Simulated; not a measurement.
# IrRb2Pb6, a composed functional: a self-consistent calculation at fixed positions

Program: an electronic-structure code (development build), plane waves with its own PAW datasets. The cell is a known structure type with other elements put in, at an estimated volume. It was generated, and needn't be a real material.

## Input

Lengths are in Å, energies in eV and positions fractional. Keys for the starting density, mixing and convergence are left out.

```yaml
crystal:
  lattice:
    - [3.58424, 6.208085, 0.0]
    - [-3.58424, 6.208085, 0.0]
    - [0.0, 0.0, 5.754542]
  atoms:
    - { symbol: Ir, position: [0.0, 0.0, 0.5] }
    - { symbol: Rb, position: [0.6667, 0.6666, 0.20338] }
    - { symbol: Rb, position: [0.3333, 0.3334, 0.79662] }
    - { symbol: Pb, position: [0.15652, 0.15648, 0.2798] }
    - { symbol: Pb, position: [0.687, 0.15652, 0.2798] }
    - { symbol: Pb, position: [0.15648, 0.687, 0.2798] }
    - { symbol: Pb, position: [0.313, 0.84352, 0.7202] }
    - { symbol: Pb, position: [0.84352, 0.84348, 0.7202] }
    - { symbol: Pb, position: [0.84348, 0.313, 0.7202] }
kpoints:
  mp_grid: { grid: [2, 2, 2], shift: [0, 0, 0] }
magnetization:
  spin_polarized: false
scf:
  occupations: { method: methfessel_paxton, width: 0.0177 }
hamiltonian:
  pseudopotentials: { kind: paw }
  xc:
    exchange: pbe
    correlation: pbe
    exx: { coeff: 0.414, omega: 0.178 }
basis:
  ecutwfc: 420
```

## Result

The hybrid ran on the mesh above. Its free energy and density were then corrected to a 3×3×3 mesh, by adding the change that a PBE run showed between the two meshes.

- Free energy: -89948.5262 eV per cell, -9994.2807 eV per atom (its zero depends on the PAW datasets)
- Valence electrons: 119
- k-points at the start of the run: 6
- Spin: not polarised

Electrons near each atom are the smooth valence density's integral over a sphere (radii in Å: Ir 1.40, Rb 1.40, Pb 1.40). The spheres may overlap, only waves up to 11 Å⁻¹ are summed, and the values aren't ionic charges.

| Atom | Electrons |
|---|---|
| Ir 1 | 17.68 |
| Rb 2 | 7.53 |
| Rb 3 | 7.53 |
| Pb 4 | 12.29 |
| Pb 5 | 12.29 |
| Pb 6 | 12.29 |
| Pb 7 | 12.29 |
| Pb 8 | 12.29 |
| Pb 9 | 12.29 |

Long-wave Fourier components of the smooth valence density, as its integral over the cell times exp(-iG·r), in electrons:

| h k l | d, Å | Re | Im |
|---|---|---|---|
| 0 1 0 | 6.208 | 24.7 | 0.00 |
| 1 1 0 | 6.208 | 24.7 | 0.00 |
| 1 0 0 | 6.208 | 24.7 | 0.00 |
| 0 0 1 | 5.755 | -23.4 | 0.00 |
| 0 1 1 | 4.220 | -22.3 | 0.00 |
| 0 1 -1 | 4.220 | -12.4 | 0.00 |
| 1 0 1 | 4.220 | -22.3 | 0.00 |
| 1 0 -1 | 4.220 | -12.4 | 0.00 |
| 1 1 1 | 4.220 | -12.4 | 0.00 |
| 1 1 -1 | 4.220 | -22.3 | 0.00 |
| 1 2 0 | 3.584 | 4.91 | -0.01 |
| 1 -1 0 | 3.584 | 4.91 | -0.01 |
| 2 1 0 | 3.584 | 4.91 | 0.01 |
| 0 2 0 | 3.104 | -16.5 | 0.00 |

This state isn't known to be the ground state.
